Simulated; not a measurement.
# Bi4La2, r2SCANh: a self-consistent calculation at fixed positions

Program: an electronic-structure code (development build), plane waves with its own PAW datasets. The cell is a known structure type with other elements put in, at an estimated volume. It was generated, and needn't be a real material.

## Input

Lengths are in Å, energies in eV and positions fractional. Keys for the starting density, mixing and convergence are left out.

```yaml
crystal:
  lattice:
    - [4.549297, 0.0, 0.0]
    - [0.0, 4.549297, 0.0]
    - [0.0, 0.0, 9.4166]
  atoms:
    - { symbol: Bi, position: [0.0, 0.0, 0.0] }
    - { symbol: Bi, position: [0.5, 0.5, 0.0] }
    - { symbol: Bi, position: [0.5, 0.0, 0.63] }
    - { symbol: Bi, position: [0.0, 0.5, 0.37] }
    - { symbol: La, position: [0.5, 0.0, 0.28] }
    - { symbol: La, position: [0.0, 0.5, 0.72] }
kpoints:
  mp_grid: { grid: [3, 3, 1], shift: [0, 0, 0] }
magnetization:
  spin_polarized: false
scf:
  occupations: { method: fermi_dirac }
hamiltonian:
  pseudopotentials: { kind: paw }
  xc: r2scanh
basis:
  ecutwfc: 500
```

## Result

The hybrid ran on the mesh above. Its free energy and density were then corrected to a 4×4×2 mesh, by adding the change that an r2SCAN run showed between the two meshes.

- Free energy: -62174.1579 eV per cell, -10362.3597 eV per atom (its zero depends on the PAW datasets)
- Valence electrons: 82
- k-points at the start of the run: 3
- Spin: not polarised

Electrons near each atom are the smooth valence density's integral over a sphere (radii in Å: Bi 1.40, La 1.40). The spheres may overlap, only waves up to 11 Å⁻¹ are summed, and the values aren't ionic charges.

| Atom | Electrons |
|---|---|
| Bi 1 | 12.88 |
| Bi 2 | 12.88 |
| Bi 3 | 12.96 |
| Bi 4 | 12.96 |
| La 5 | 8.16 |
| La 6 | 8.16 |

Long-wave Fourier components of the smooth valence density, as the integral over the cell of the density times exp(-iG·r), in electrons:

| h k l | d, Å | Re | Im |
|---|---|---|---|
| 0 0 1 | 9.417 | 5.04 | 0.00 |
| 0 0 2 | 4.708 | 8.18 | 0.00 |
| 0 1 1 | 4.096 | 0.00 | 3.39 |
| 0 1 -1 | 4.096 | 0.00 | -3.39 |
| 1 0 1 | 4.096 | 0.00 | -3.39 |
| 1 0 -1 | 4.096 | 0.00 | 3.39 |
| 0 1 2 | 3.272 | 0.00 | -14.0 |
| 0 1 -2 | 3.272 | 0.00 | 14.0 |
| 1 0 2 | 3.272 | 0.00 | 14.0 |
| 1 0 -2 | 3.272 | 0.00 | -14.0 |
| 1 1 0 | 3.217 | -8.66 | 0.00 |
| 1 -1 0 | 3.217 | -8.66 | 0.00 |
| 0 0 3 | 3.139 | 33.7 | 0.00 |
| 1 1 1 | 3.044 | 28.5 | 0.00 |

This state isn't known to be the ground state.
